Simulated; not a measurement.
# CdIn2Se4, PBE: a self-consistent calculation at fixed positions

Program: an electronic-structure code (development build), plane waves with its own PAW datasets. The cell is a known structure type with other elements put in, then strained and with its atoms displaced. It was generated, and needn't be a real material.

## Input

Lengths are in Å, energies in eV and positions fractional. Keys for the starting density, mixing and convergence are left out.

```yaml
crystal:
  lattice:
    - [0.033433, 5.789298, 0.128329]
    - [5.816082, 0.033433, -0.08939]
    - [3.014082, 2.78313, -5.90274]
  atoms:
    - { symbol: Cd, position: [0.036222, 0.963815, 0.009564] }
    - { symbol: In, position: [0.491539, 0.506814, 0.019619] }
    - { symbol: In, position: [0.733212, 0.24895, 0.49257] }
    - { symbol: Se, position: [0.389163, 0.348918, 0.713561] }
    - { symbol: Se, position: [0.639531, 0.091895, 0.255636] }
    - { symbol: Se, position: [0.868576, 0.846637, 0.742585] }
    - { symbol: Se, position: [0.119436, 0.624675, 0.272553] }
kpoints:
  mp_grid: { grid: [4, 4, 3], shift: [0.5, 0.5, 0.0] }
magnetization:
  spin_polarized: false
scf:
  occupations: { method: fermi_dirac }
  lower_state_search: "off"
hamiltonian:
  pseudopotentials: { kind: paw }
  xc: pbe
basis:
  ecutwfc: 420
```

## Result

- Free energy: -41328.6806 eV per cell, -5904.0972 eV per atom (its zero depends on the PAW datasets)
- Energy extrapolated to zero smearing: -41328.6805 eV per cell
- Valence electrons: 110
- k-points at the start of the run: 24
- Spin: not polarised

Electrons near each atom are the smooth valence density's integral over a sphere (radii in Å: Cd 1.40, In 1.40, Se 1.40). The spheres may overlap, only waves up to 11 Å⁻¹ are summed, and the values aren't ionic charges.

| Atom | Electrons |
|---|---|
| Cd 1 | 18.98 |
| In 2 | 11.48 |
| In 3 | 11.75 |
| Se 4 | 15.19 |
| Se 5 | 15.11 |
| Se 6 | 15.10 |
| Se 7 | 15.26 |

Long-wave Fourier components of the smooth valence density, as its integral over the cell times exp(-iG·r), in electrons:

| h k l | d, Å | Re | Im |
|---|---|---|---|
| 0 0 1 | 5.916 | 11.1 | -3.05 |
| 1 0 0 | 5.290 | 5.22 | 8.49 |
| 0 1 1 | 5.283 | 10.3 | 14.1 |
| 0 1 0 | 5.155 | 8.02 | -3.74 |
| 1 0 1 | 5.109 | 8.27 | -13.9 |
| 1 1 1 | 4.127 | 16.7 | -11.1 |
| 1 -1 0 | 4.075 | 14.1 | -8.59 |
| 1 -1 -1 | 3.442 | 21.3 | -48.7 |
| 1 1 0 | 3.400 | 25.8 | 47.7 |
| 1 1 2 | 3.369 | 37.7 | -46.3 |
| 1 0 -1 | 3.328 | 7.59 | -7.89 |
| 0 1 2 | 3.312 | -0.19 | -5.84 |
| 1 -1 1 | 3.276 | 34.8 | 39.3 |
| 0 1 -1 | 3.218 | 6.50 | 13.5 |

This state isn't known to be the ground state.
